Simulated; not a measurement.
# SrO6SbTe, a composed functional: a self-consistent calculation at fixed positions

Program: an electronic-structure code (development build), plane waves with its own PAW datasets. The cell is a known structure type with other elements put in, at an estimated volume. It was generated, and needn't be a real material.

## Input

Lengths are in Å, energies in eV and positions fractional. Keys for the starting density, mixing and convergence are left out.

```yaml
crystal:
  lattice:
    - [2.56543, 4.443455, 0.0]
    - [-2.56543, 4.443455, 0.0]
    - [0.0, 0.0, 5.473494]
  atoms:
    - { symbol: Sr, position: [0.0, 0.0, 0.0] }
    - { symbol: O, position: [0.38, 0.625, 0.3111] }
    - { symbol: O, position: [0.995, 0.38, 0.3111] }
    - { symbol: O, position: [0.625, 0.995, 0.3111] }
    - { symbol: O, position: [0.995, 0.625, 0.6889] }
    - { symbol: O, position: [0.625, 0.38, 0.6889] }
    - { symbol: O, position: [0.38, 0.995, 0.6889] }
    - { symbol: Sb, position: [0.6667, 0.6666, 0.5] }
    - { symbol: Te, position: [0.3333, 0.3334, 0.5] }
kpoints:
  mp_grid: { grid: [4, 4, 4], shift: [0.0, 0.0, 0.5] }
magnetization:
  spin_polarized: false
scf:
  occupations: { method: fermi_dirac }
  lower_state_search: "off"
hamiltonian:
  pseudopotentials: { kind: paw }
  xc:
    exchange: { pbe: { weight: 1.0, kappa: 0.596, mu: 0.1954 } }
    correlation: lda
basis:
  ecutwfc: 420
```

## Result

- Free energy: -20530.6622 eV per cell, -2281.1847 eV per atom (its zero depends on the PAW datasets)
- Energy extrapolated to zero smearing: -20530.6273 eV per cell
- Valence electrons: 77
- k-points at the start of the run: 20
- Spin: not polarised

Electrons near each atom are the smooth valence density's integral over a sphere (radii in Å: Sr 1.40, O 0.95, Sb 1.40, Te 1.40). The spheres may overlap, only waves up to 11 Å⁻¹ are summed, and the values aren't ionic charges.

| Atom | Electrons |
|---|---|
| Sr 1 | 8.00 |
| O 2 | 5.91 |
| O 3 | 5.91 |
| O 4 | 5.91 |
| O 5 | 5.91 |
| O 6 | 5.91 |
| O 7 | 5.91 |
| Sb 8 | 14.85 |
| Te 9 | 15.44 |

Long-wave Fourier components of the smooth valence density, as its integral over the cell times exp(-iG·r), in electrons:

| h k l | d, Å | Re | Im |
|---|---|---|---|
| 0 0 1 | 5.473 | -30.2 | 0.00 |
| 0 1 0 | 4.444 | -9.52 | -0.02 |
| 1 0 0 | 4.444 | -9.51 | -0.02 |
| 1 1 0 | 4.444 | -9.51 | 0.02 |
| 0 1 1 | 3.450 | 16.9 | 0.30 |
| 0 1 -1 | 3.450 | 16.9 | 0.30 |
| 1 0 1 | 3.450 | 16.9 | 0.30 |
| 1 0 -1 | 3.450 | 16.9 | 0.30 |
| 1 1 1 | 3.450 | 16.9 | -0.30 |
| 1 1 -1 | 3.450 | 16.9 | -0.30 |
| 0 0 2 | 2.737 | 2.40 | 0.00 |
| 1 -1 0 | 2.565 | 8.07 | 0.00 |
| 1 2 0 | 2.565 | 8.07 | 0.00 |
| 2 1 0 | 2.565 | 8.07 | 0.00 |

This state isn't known to be the ground state.
